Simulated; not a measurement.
# Si2DyRuIr, r2SCAN: a self-consistent calculation at fixed positions

Program: an electronic-structure code (development build), plane waves with its own PAW datasets. The cell is a crystal's, with a point defect. It was generated, and needn't be a real material.

## Input

Lengths are in Å, energies in eV and positions fractional. Keys for the starting density, mixing and convergence are left out.

```yaml
crystal:
  lattice:
    - [0.002667, 4.194129, -0.046843]
    - [4.210509, 0.002667, -0.009793]
    - [2.11858, 2.155762, -4.878681]
  atoms:
    - { symbol: Si, position: [0.430685, 0.444349, 0.213788] }
    - { symbol: Si, position: [0.615428, 0.629047, 0.72827] }
    - { symbol: Dy, position: [0.92497, 0.011321, 0.973199] }
    - { symbol: Ru, position: [0.81414, 0.164611, 0.467544] }
    - { symbol: Ir, position: [0.213251, 0.691491, 0.52257] }
kpoints:
  mp_grid: { grid: [5, 5, 4], shift: [0.5, 0.0, 0.5] }
magnetization:
  spin_polarized: false
scf:
  occupations: { method: fermi_dirac }
  lower_state_search: standard
hamiltonian:
  pseudopotentials: { kind: paw }
  xc: r2scan
basis:
  ecutwfc: 500
```

## Result

- Free energy: -29733.8544 eV per cell, -5946.7709 eV per atom (its zero depends on the PAW datasets)
- Energy extrapolated to zero smearing: -29733.7010 eV per cell
- Valence electrons: 61
- k-points at the start of the run: 50
- Spin: not polarised

Electrons near each atom are the smooth valence density's integral over a sphere (radii in Å: Si 1.40, Dy 1.40, Ru 1.40, Ir 1.40). The spheres may overlap, only waves up to 11 Å⁻¹ are summed, and the values aren't ionic charges.

| Atom | Electrons |
|---|---|
| Si 1 | 3.86 |
| Si 2 | 4.32 |
| Dy 3 | 17.91 |
| Ru 4 | 15.47 |
| Ir 5 | 16.35 |

Long-wave Fourier components of the smooth valence density, as its integral over the cell times exp(-iG·r), in electrons:

| h k l | d, Å | Re | Im |
|---|---|---|---|
| 0 0 1 | 4.849 | -10.2 | 2.08 |
| 1 0 1 | 3.882 | 6.20 | 9.48 |
| 0 1 1 | 3.869 | 7.26 | -1.75 |
| 0 1 0 | 3.856 | 13.2 | 1.02 |
| 1 0 0 | 3.817 | 17.4 | 6.04 |
| 1 1 1 | 2.973 | -5.51 | -1.31 |
| 1 -1 0 | 2.969 | -2.60 | 15.9 |
| 1 0 2 | 2.589 | 8.26 | 8.24 |
| 0 1 2 | 2.570 | 17.7 | 6.59 |
| 0 1 -1 | 2.558 | 12.7 | -2.42 |
| 1 1 2 | 2.557 | 22.8 | 14.3 |
| 1 -1 1 | 2.547 | 22.4 | -0.58 |
| 1 0 -1 | 2.532 | 3.49 | 4.10 |
| 1 -1 -1 | 2.518 | 21.7 | -3.29 |

This state isn't known to be the ground state.
